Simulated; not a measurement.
# B2La2N2Ni2, PBE with spin-orbit coupling: a self-consistent calculation at fixed positions

Program: an electronic-structure code (development build), plane waves with its own PAW datasets. The cell is strained, with displaced atoms. It was generated, and needn't be a real material.

## Input

Lengths are in Å, energies in eV and positions fractional. Keys for the starting density, mixing and convergence are left out.

```yaml
crystal:
  lattice:
    - [3.652342, 0.024305, -0.020961]
    - [0.024305, 3.791877, 0.008152]
    - [-0.042933, 0.016698, 7.892753]
  atoms:
    - { symbol: B, position: [0.658219, 0.718164, 0.435084] }
    - { symbol: B, position: [0.249179, 0.294048, 0.56021] }
    - { symbol: La, position: [0.249969, 0.271399, 0.202923] }
    - { symbol: La, position: [0.796548, 0.78851, 0.816399] }
    - { symbol: "N", position: [0.781513, 0.823112, 0.198136] }
    - { symbol: "N", position: [0.307413, 0.234083, 0.812255] }
    - { symbol: Ni, position: [0.778669, 0.230263, 0.502197], spin: 2, spin_axis: [-0.00544, 0.00212, 0.99998] }
    - { symbol: Ni, position: [0.244935, 0.758438, 0.499515], spin: 2, spin_axis: [-0.00544, 0.00212, 0.99998] }
kpoints:
  mp_grid: { grid: [5, 5, 3], shift: [0.0, 0.0, 0.0] }
magnetization:
  noncollinear: true
  spin_orbit: true
scf:
  occupations: { method: fermi_dirac, width: 0.022 }
hamiltonian:
  pseudopotentials: { kind: paw_fr }
  xc: pbe
basis:
  ecutwfc: 420
```

## Result

- Free energy: -25272.9891 eV per cell, -3159.1236 eV per atom (its zero depends on the PAW datasets)
- Energy extrapolated to zero smearing: -25272.9874 eV per cell
- Valence electrons: 74
- k-points at the start of the run: 75
- Spin: spinor wavefunctions, with every site's spin moment under 0.01 μB

Electrons near each atom are the smooth valence density's integral over a sphere (radii in Å: B 1.15, La 1.40, N 1.02, Ni 1.38). The spheres may overlap, only waves up to 11 Å⁻¹ are summed, and the values aren't ionic charges.

| Atom | Electrons |
|---|---|
| B 1 | 3.64 |
| B 2 | 3.37 |
| La 3 | 8.33 |
| La 4 | 8.28 |
| N 5 | 4.70 |
| N 6 | 4.68 |
| Ni 7 | 18.63 |
| Ni 8 | 18.87 |

Long-wave Fourier components of the smooth valence density, as its integral over the cell times exp(-iG·r), in electrons:

| h k l | d, Å | Re | Im |
|---|---|---|---|
| 0 0 1 | 7.892 | -29.6 | -0.40 |
| 0 0 2 | 3.946 | 17.9 | 1.27 |
| 0 1 0 | 3.792 | 4.59 | -0.43 |
| 1 0 0 | 3.652 | 3.08 | -0.61 |
| 0 1 1 | 3.424 | -1.73 | 0.54 |
| 0 1 -1 | 3.412 | 0.06 | -0.39 |
| 1 0 -1 | 3.329 | -0.76 | 1.09 |
| 1 0 1 | 3.300 | -3.10 | 0.49 |
| 0 1 2 | 2.740 | -1.94 | 0.83 |
| 0 1 -2 | 2.728 | 2.57 | 0.41 |
| 1 0 -2 | 2.695 | 3.03 | 0.86 |
| 1 0 2 | 2.665 | 0.82 | -1.13 |
| 1 1 0 | 2.648 | 12.4 | 3.16 |
| 0 0 3 | 2.631 | -37.4 | 1.89 |

This state isn't known to be the ground state.
